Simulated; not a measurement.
# Zn4Si4Gd4, r2SCAN: a self-consistent calculation at fixed positions

Program: an electronic-structure code (development build), plane waves with its own PAW datasets. The cell is a known structure type with other elements put in, at an estimated volume. It was generated, and needn't be a real material.

## Input

Lengths are in Å, energies in eV and positions fractional. Keys for the starting density, mixing and convergence are left out.

```yaml
crystal:
  lattice:
    - [0.0, 7.33309731, 0.0]
    - [4.23376735, 0.0, 0.0]
    - [0.0, 0.0, 8.47934367]
  atoms:
    - { symbol: Zn, position: [0.33335, 0.99995, 0.25] }
    - { symbol: Zn, position: [0.83335, 0.49995, 0.25] }
    - { symbol: Zn, position: [0.16665, 0.49995, 0.75] }
    - { symbol: Zn, position: [0.66665, 0.99995, 0.75] }
    - { symbol: Si, position: [0.33335, 0.99995, 0.75] }
    - { symbol: Si, position: [0.83335, 0.49995, 0.75] }
    - { symbol: Si, position: [0.16665, 0.49995, 0.25] }
    - { symbol: Si, position: [0.66665, 0.99995, 0.25] }
    - { symbol: Gd, position: [0.0, 0.0, 0.0] }
    - { symbol: Gd, position: [0.5, 0.5, 0.0] }
    - { symbol: Gd, position: [0.0, 0.0, 0.5] }
    - { symbol: Gd, position: [0.5, 0.5, 0.5] }
kpoints:
  mp_grid: { grid: [3, 4, 2], shift: [0.0, 0.5, 0.0] }
magnetization:
  spin_polarized: true
scf:
  occupations: { method: fermi_dirac }
hamiltonian:
  pseudopotentials: { kind: paw }
  xc: r2scan
basis:
  ecutwfc: 500
```

## Result

- Free energy: -53251.7530 eV per cell, -4437.6461 eV per atom (its zero depends on the PAW datasets)
- Energy extrapolated to zero smearing: -53251.6666 eV per cell
- Valence electrons: 136
- k-points at the start of the run: 8
- Spin: collinear
- Total spin moment of the cell: about 29.7 μB

Electrons near each atom are the smooth valence density's integral over a sphere (radii in Å: Zn 1.40, Si 1.40, Gd 1.40). The spheres may overlap, only waves up to 11 Å⁻¹ are summed, and the values aren't ionic charges. The spin moments are the program's own, from other spheres that don't overlap.

| Atom | Electrons | Spin moment, μB |
|---|---|---|
| Zn 1 | 11.52 | 0.01 |
| Zn 2 | 11.52 | 0.01 |
| Zn 3 | 11.52 | 0.01 |
| Zn 4 | 11.52 | 0.01 |
| Si 5 | 3.38 | -0.06 |
| Si 6 | 3.38 | -0.06 |
| Si 7 | 3.38 | -0.06 |
| Si 8 | 3.38 | -0.06 |
| Gd 9 | 15.57 | 7.21 |
| Gd 10 | 15.57 | 7.21 |
| Gd 11 | 15.57 | 7.21 |
| Gd 12 | 15.57 | 7.21 |

Long-wave Fourier components of the smooth valence density, as the integral over the cell of the density times exp(-iG·r), in electrons:

| h k l | d, Å | Re | Im |
|---|---|---|---|
| 0 0 2 | 4.240 | 4.49 | 0.00 |
| 1 1 0 | 3.667 | 25.8 | -0.01 |
| 1 -1 0 | 3.667 | 25.8 | 0.01 |
| 2 0 0 | 3.667 | 25.8 | 0.00 |
| 1 1 1 | 3.365 | -26.0 | -0.01 |
| 1 1 -1 | 3.365 | 26.0 | 0.01 |
| 1 -1 1 | 3.365 | -26.0 | 0.01 |
| 1 -1 -1 | 3.365 | 26.0 | -0.01 |
| 2 0 1 | 3.365 | 26.0 | 0.00 |
| 2 0 -1 | 3.365 | -26.0 | 0.00 |
| 1 1 2 | 2.773 | 56.2 | 0.01 |
| 1 1 -2 | 2.773 | 56.2 | 0.01 |
| 1 -1 2 | 2.773 | 56.2 | -0.01 |
| 1 -1 -2 | 2.773 | 56.2 | -0.01 |

This state isn't known to be the ground state.
